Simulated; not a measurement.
# Zn2C2O6, a composed functional: a self-consistent calculation at fixed positions

Program: an electronic-structure code (development build), plane waves with its own PAW datasets. The cell is strained, with displaced atoms. It was generated, and needn't be a real material.

## Input

Lengths are in Å, energies in eV and positions fractional. Keys for the starting density, mixing and convergence are left out.

```yaml
crystal:
  lattice:
    - [4.575346, 0.0628, -0.005411]
    - [-2.233286, 3.942914, 0.016292]
    - [-2.275368, 1.310259, 4.91059]
  atoms:
    - { symbol: Zn, position: [0.98582, 0.003573, 0.007329] }
    - { symbol: Zn, position: [0.486791, 0.485279, 0.510588] }
    - { symbol: C, position: [0.255689, 0.760343, 0.731023] }
    - { symbol: C, position: [0.760185, 0.25195, 0.242632] }
    - { symbol: O, position: [0.49946, 0.765172, 0.741287] }
    - { symbol: O, position: [0.260634, 0.023679, 0.754916] }
    - { symbol: O, position: [0.998619, 0.471465, 0.753406] }
    - { symbol: O, position: [0.443222, 0.22814, 0.236932] }
    - { symbol: O, position: [0.740256, 0.96914, 0.245977] }
    - { symbol: O, position: [0.039769, 0.517484, 0.25413] }
kpoints:
  mp_grid: { grid: [3, 3, 2], shift: [0, 0, 0] }
magnetization:
  spin_polarized: false
scf:
  occupations: { method: methfessel_paxton, width: 0.2022 }
hamiltonian:
  pseudopotentials: { kind: paw }
  xc:
    exchange: pbe
    correlation: pbe
    exx: { coeff: 0.328, omega: 0.15 }
basis:
  ecutwfc: 420
```

## Result

The hybrid ran on the mesh above. Its free energy and density were then corrected to a 5×5×4 mesh, by adding the change that a PBE run showed between the two meshes.

- Free energy: -10540.2481 eV per cell, -1054.0248 eV per atom (its zero depends on the PAW datasets)
- Valence electrons: 68
- k-points at the start of the run: 10
- Spin: not polarised

Electrons near each atom are the smooth valence density's integral over a sphere (radii in Å: Zn 1.40, C 1.06, O 0.95). The spheres may overlap, only waves up to 11 Å⁻¹ are summed, and the values aren't ionic charges.

| Atom | Electrons |
|---|---|
| Zn 1 | 11.63 |
| Zn 2 | 11.45 |
| C 3 | 7.24 |
| C 4 | 5.89 |
| O 5 | 6.41 |
| O 6 | 6.14 |
| O 7 | 6.09 |
| O 8 | 5.92 |
| O 9 | 6.13 |
| O 10 | 6.06 |

Long-wave Fourier components of the smooth valence density, as the integral over the cell of the density times exp(-iG·r), in electrons:

| h k l | d, Å | Re | Im |
|---|---|---|---|
| 0 0 1 | 4.903 | 0.24 | 0.27 |
| 1 0 0 | 3.872 | -0.42 | -3.05 |
| 0 1 0 | 3.829 | 1.31 | -1.22 |
| 1 -1 -1 | 3.791 | 0.11 | 2.12 |
| 1 0 -1 | 3.520 | 6.36 | 3.15 |
| 0 1 1 | 3.506 | 7.17 | -1.39 |
| 1 -1 0 | 3.450 | 5.40 | 2.50 |
| 1 0 1 | 2.713 | 25.2 | 0.27 |
| 0 1 -1 | 2.690 | 25.1 | 0.57 |
| 1 -1 -2 | 2.689 | 25.7 | 1.10 |
| 0 0 2 | 2.452 | -11.3 | -2.88 |
| 0 1 2 | 2.372 | -0.87 | -1.04 |
| 1 0 -2 | 2.371 | 0.30 | 0.59 |
| 1 -1 1 | 2.346 | 0.29 | -0.87 |

This state isn't known to be the ground state.
